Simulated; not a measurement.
# O3Co2Se2La2, PBE: a self-consistent calculation at fixed positions

Program: an electronic-structure code (development build), plane waves with its own PAW datasets. The cell is a crystal's, with a point defect. It was generated, and needn't be a real material.

## Input

Lengths are in Å, energies in eV and positions fractional. Keys for the starting density, mixing and convergence are left out.

```yaml
crystal:
  lattice:
    - [-0.013795, 4.034816, 0.011925]
    - [4.062626, -0.013795, -0.004811]
    - [2.035303, 1.983525, -9.30856]
  atoms:
    - { symbol: O, position: [0.305615, 0.708491, 0.492963] }
    - { symbol: O, position: [0.74527, 0.219321, 0.482078] }
    - { symbol: O, position: [0.505547, 0.47091, 0.993608] }
    - { symbol: Co, position: [0.108998, 0.089438, 0.812465] }
    - { symbol: Se, position: [0.956936, 0.962945, 0.193059] }
    - { symbol: Co, position: [0.984022, 0.433295, 0.012283] }
    - { symbol: Se, position: [0.50115, 0.007307, 0.007526] }
    - { symbol: La, position: [0.699737, 0.645774, 0.65622] }
    - { symbol: La, position: [0.303627, 0.280294, 0.374228] }
kpoints:
  mp_grid: { grid: [5, 5, 2], shift: [0.0, 0.5, 0.5] }
magnetization:
  spin_polarized: false
scf:
  occupations: { method: fermi_dirac, width: 0.066 }
  lower_state_search: "off"
hamiltonian:
  pseudopotentials: { kind: paw }
  xc: pbe
basis:
  ecutwfc: 420
```

## Result

- Free energy: -35395.0124 eV per cell, -3932.7792 eV per atom (its zero depends on the PAW datasets)
- Energy extrapolated to zero smearing: -35394.9457 eV per cell
- Valence electrons: 106
- k-points at the start of the run: 25
- Spin: not polarised

Electrons near each atom are the smooth valence density's integral over a sphere (radii in Å: O 0.95, Co 1.39, Se 1.40, La 1.40). The spheres may overlap, only waves up to 11 Å⁻¹ are summed, and the values aren't ionic charges.

| Atom | Electrons |
|---|---|
| O 1 | 5.67 |
| O 2 | 5.69 |
| O 3 | 5.70 |
| Co 4 | 16.30 |
| Se 5 | 15.18 |
| Co 6 | 16.77 |
| Se 7 | 15.27 |
| La 8 | 8.18 |
| La 9 | 8.43 |

Long-wave Fourier components of the smooth valence density, as its integral over the cell times exp(-iG·r), in electrons:

| h k l | d, Å | Re | Im |
|---|---|---|---|
| 0 0 1 | 9.312 | 25.0 | -0.64 |
| 0 0 2 | 4.656 | 20.5 | 0.99 |
| 0 1 1 | 3.971 | 7.58 | -10.0 |
| 0 1 0 | 3.967 | 13.9 | -13.1 |
| 1 0 0 | 3.948 | 14.1 | -3.61 |
| 1 0 1 | 3.938 | 12.7 | -2.00 |
| 0 1 2 | 3.403 | -5.83 | -2.26 |
| 0 1 -1 | 3.396 | 4.07 | -5.32 |
| 1 0 -1 | 3.392 | 4.69 | 1.61 |
| 1 0 2 | 3.374 | -3.70 | 1.87 |
| 0 0 3 | 3.104 | 4.19 | -7.81 |
| 1 -1 0 | 2.873 | 4.06 | 2.98 |
| 1 1 1 | 2.853 | 1.61 | -11.5 |
| 1 -1 -1 | 2.749 | -8.63 | -3.82 |

This state isn't known to be the ground state.
